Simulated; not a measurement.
# Ni4Zr2, r2SCAN: a self-consistent calculation at fixed positions

Program: an electronic-structure code (development build), plane waves with its own PAW datasets. The cell is a known structure type with other elements put in, at an estimated volume. It was generated, and needn't be a real material.

## Input

Lengths are in Å, energies in eV and positions fractional. Keys for the starting density, mixing and convergence are left out.

```yaml
crystal:
  lattice:
    - [0.0, 3.334935, 3.334935]
    - [3.334935, 0.0, 3.334935]
    - [3.334935, 3.334935, 0.0]
  atoms:
    - { symbol: Ni, position: [0.625, 0.625, 0.625] }
    - { symbol: Ni, position: [0.125, 0.625, 0.625] }
    - { symbol: Ni, position: [0.625, 0.625, 0.125] }
    - { symbol: Ni, position: [0.625, 0.125, 0.625] }
    - { symbol: Zr, position: [0.0, 0.0, 0.0] }
    - { symbol: Zr, position: [0.25, 0.25, 0.25] }
kpoints:
  mp_grid: { grid: [5, 5, 5], shift: [0.0, 0.0, 0.0] }
magnetization:
  spin_polarized: false
scf:
  occupations: { method: fermi_dirac }
  lower_state_search: "off"
hamiltonian:
  pseudopotentials: { kind: paw }
  xc: r2scan
basis:
  ecutwfc: 500
```

## Result

- Free energy: -31773.0883 eV per cell, -5295.5147 eV per atom (its zero depends on the PAW datasets)
- Energy extrapolated to zero smearing: -31773.0071 eV per cell
- Valence electrons: 96
- k-points at the start of the run: 10
- Spin: not polarised

Electrons near each atom are the smooth valence density's integral over a sphere (radii in Å: Ni 1.38, Zr 1.40). The spheres may overlap, only waves up to 11 Å⁻¹ are summed, and the values aren't ionic charges.

| Atom | Electrons |
|---|---|
| Ni 1 | 18.24 |
| Ni 2 | 18.24 |
| Ni 3 | 18.24 |
| Ni 4 | 18.24 |
| Zr 5 | 10.30 |
| Zr 6 | 10.30 |

Long-wave Fourier components of the smooth valence density, as its integral over the cell times exp(-iG·r), in electrons:

| h k l | d, Å | Re | Im |
|---|---|---|---|
| 0 0 1 | 3.851 | -13.8 | 13.8 |
| 0 1 0 | 3.851 | -13.8 | 13.8 |
| 1 0 0 | 3.851 | -13.8 | 13.8 |
| 1 1 1 | 3.851 | -13.8 | -13.8 |
| 0 1 -1 | 2.358 | 8.40 | 0.00 |
| 1 0 -1 | 2.358 | 8.40 | 0.00 |
| 1 1 2 | 2.358 | 8.40 | 0.00 |
| 1 2 1 | 2.358 | 8.40 | 0.00 |
| 1 -1 0 | 2.358 | 8.40 | 0.00 |
| 2 1 1 | 2.358 | 8.40 | 0.00 |
| 0 1 2 | 2.011 | 18.0 | 18.0 |
| 0 2 1 | 2.011 | 18.0 | 18.0 |
| 1 0 2 | 2.011 | 18.0 | 18.0 |
| 1 1 -1 | 2.011 | 18.0 | -18.0 |

This state isn't known to be the ground state.
